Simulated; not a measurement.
# K4CdP2, revPBE with spin-orbit coupling: a self-consistent calculation at fixed positions

Program: an electronic-structure code (development build), plane waves with its own PAW datasets. The cell is a known structure type with other elements put in, then strained and with its atoms displaced. It was generated, and needn't be a real material.

## Input

Lengths are in Å, energies in eV and positions fractional. Keys for the starting density, mixing and convergence are left out.

```yaml
crystal:
  lattice:
    - [5.824757, -0.149601, 5.8e-05]
    - [-3.041937, 5.237351, -0.091262]
    - [-2.955472, 1.627711, 9.304124]
  atoms:
    - { symbol: K, position: [0.247448, 0.785349, 0.616592] }
    - { symbol: K, position: [0.791185, 0.26346, 0.362689] }
    - { symbol: K, position: [0.383881, 0.614665, 0.157381] }
    - { symbol: K, position: [0.614702, 0.358055, 0.858197] }
    - { symbol: Cd, position: [0.992311, 0.016216, 0.977039] }
    - { symbol: P, position: [0.102112, 0.883737, 0.265379] }
    - { symbol: P, position: [0.91437, 0.123015, 0.735035] }
kpoints:
  mp_grid: { grid: [4, 4, 2], shift: [0.5, 0.5, 0.5] }
magnetization:
  noncollinear: true
  spin_orbit: true
scf:
  occupations: { method: fermi_dirac }
hamiltonian:
  pseudopotentials: { kind: paw_fr }
  xc: revpbe
basis:
  ecutwfc: 420
```

## Result

- Free energy: -15944.6843 eV per cell, -2277.8120 eV per atom (its zero depends on the PAW datasets)
- Energy extrapolated to zero smearing: -15944.6836 eV per cell
- Valence electrons: 66
- k-points at the start of the run: 16
- Spin: spinor wavefunctions, with every site's spin moment under 0.01 μB

Electrons near each atom are the smooth valence density's integral over a sphere (radii in Å: K 1.40, Cd 1.40, P 1.39). The spheres may overlap, only waves up to 11 Å⁻¹ are summed, and the values aren't ionic charges.

| Atom | Electrons |
|---|---|
| K 1 | 7.83 |
| K 2 | 7.83 |
| K 3 | 7.82 |
| K 4 | 7.83 |
| Cd 5 | 18.87 |
| P 6 | 4.21 |
| P 7 | 4.43 |

Long-wave Fourier components of the smooth valence density, as its integral over the cell times exp(-iG·r), in electrons:

| h k l | d, Å | Re | Im |
|---|---|---|---|
| 0 0 1 | 9.330 | 16.2 | 1.47 |
| 0 1 0 | 5.102 | 14.0 | -2.82 |
| 1 -1 -1 | 5.080 | 21.0 | 0.01 |
| 1 -1 0 | 4.886 | 5.53 | 2.00 |
| 1 0 0 | 4.870 | 14.7 | 0.22 |
| 0 1 1 | 4.782 | 13.3 | 1.59 |
| 1 0 -1 | 4.703 | 10.6 | 0.30 |
| 0 0 2 | 4.665 | 4.27 | 5.12 |
| 0 1 -1 | 4.223 | 6.44 | -7.36 |
| 1 -1 -2 | 4.131 | 3.96 | -2.63 |
| 1 0 1 | 4.013 | 7.09 | 3.32 |
| 1 -1 1 | 3.835 | 29.1 | 4.32 |
| 1 0 -2 | 3.747 | 31.5 | -5.28 |
| 0 1 2 | 3.727 | 33.0 | 2.53 |

This state isn't known to be the ground state.
